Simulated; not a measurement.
# La2Mg8Co2, PBE: a self-consistent calculation at fixed positions

Program: an electronic-structure code (development build), plane waves with its own PAW datasets. The cell is a known structure type with other elements put in, then strained and with its atoms displaced. It was generated, and needn't be a real material.

## Input

Lengths are in Å, energies in eV and positions fractional. Keys for the starting density, mixing and convergence are left out.

```yaml
crystal:
  lattice:
    - [7.810628, 0.057178, -0.005398]
    - [0.030308, 4.079725, 0.024437]
    - [-0.004923, 0.042043, 7.024491]
  atoms:
    - { symbol: La, position: [0.251981, 0.01548, 0.388654] }
    - { symbol: La, position: [0.745818, 0.99438, 0.606354] }
    - { symbol: Mg, position: [0.994968, 0.020837, 0.992491] }
    - { symbol: Mg, position: [0.490095, 0.011065, 0.004471] }
    - { symbol: Mg, position: [0.245057, 0.478845, 0.021425] }
    - { symbol: Mg, position: [0.743026, 0.487558, 0.974508] }
    - { symbol: Co, position: [0.249072, 0.998725, 0.821768] }
    - { symbol: Co, position: [0.753218, 0.99598, 0.190536] }
    - { symbol: Mg, position: [0.054238, 0.504712, 0.707042] }
    - { symbol: Mg, position: [0.441553, 0.493618, 0.7092] }
    - { symbol: Mg, position: [0.561494, 0.501617, 0.296566] }
    - { symbol: Mg, position: [0.932353, 0.503932, 0.287235] }
kpoints:
  mp_grid: { grid: [3, 5, 3], shift: [0.5, 0.5, 0.0] }
magnetization:
  spin_polarized: false
scf:
  occupations: { method: fermi_dirac }
  lower_state_search: "off"
hamiltonian:
  pseudopotentials: { kind: paw }
  xc: pbe
basis:
  ecutwfc: 420
```

## Result

- Free energy: -38140.7901 eV per cell, -3178.3992 eV per atom (its zero depends on the PAW datasets)
- Energy extrapolated to zero smearing: -38140.6355 eV per cell
- Valence electrons: 136
- k-points at the start of the run: 23
- Spin: not polarised

Electrons near each atom are the smooth valence density's integral over a sphere (radii in Å: La 1.40, Mg 1.40, Co 1.39). The spheres may overlap, only waves up to 11 Å⁻¹ are summed, and the values aren't ionic charges.

| Atom | Electrons |
|---|---|
| La 1 | 8.28 |
| La 2 | 8.31 |
| Mg 3 | 9.42 |
| Mg 4 | 9.41 |
| Mg 5 | 9.39 |
| Mg 6 | 9.33 |
| Co 7 | 16.86 |
| Co 8 | 16.85 |
| Mg 9 | 9.18 |
| Mg 10 | 9.19 |
| Mg 11 | 9.21 |
| Mg 12 | 9.23 |

Long-wave Fourier components of the smooth valence density, as its integral over the cell times exp(-iG·r), in electrons:

| h k l | d, Å | Re | Im |
|---|---|---|---|
| 1 0 0 | 7.810 | -0.10 | 0.60 |
| 0 0 1 | 7.024 | 26.1 | -0.30 |
| 1 0 -1 | 5.227 | -27.8 | -2.11 |
| 1 0 1 | 5.219 | 29.0 | -1.44 |
| 0 1 0 | 4.079 | 8.83 | -3.04 |
| 2 0 0 | 3.905 | -17.2 | 1.31 |
| 1 1 0 | 3.638 | -1.24 | -0.87 |
| 1 -1 0 | 3.594 | 1.78 | -1.15 |
| 0 1 1 | 3.546 | 11.4 | -3.37 |
| 0 0 2 | 3.512 | -13.0 | 2.16 |
| 0 1 -1 | 3.509 | 11.1 | -2.19 |
| 2 0 -1 | 3.415 | -9.98 | -0.80 |
| 2 0 1 | 3.411 | -7.78 | 2.26 |
| 1 1 1 | 3.244 | 9.77 | -0.48 |

This state isn't known to be the ground state.
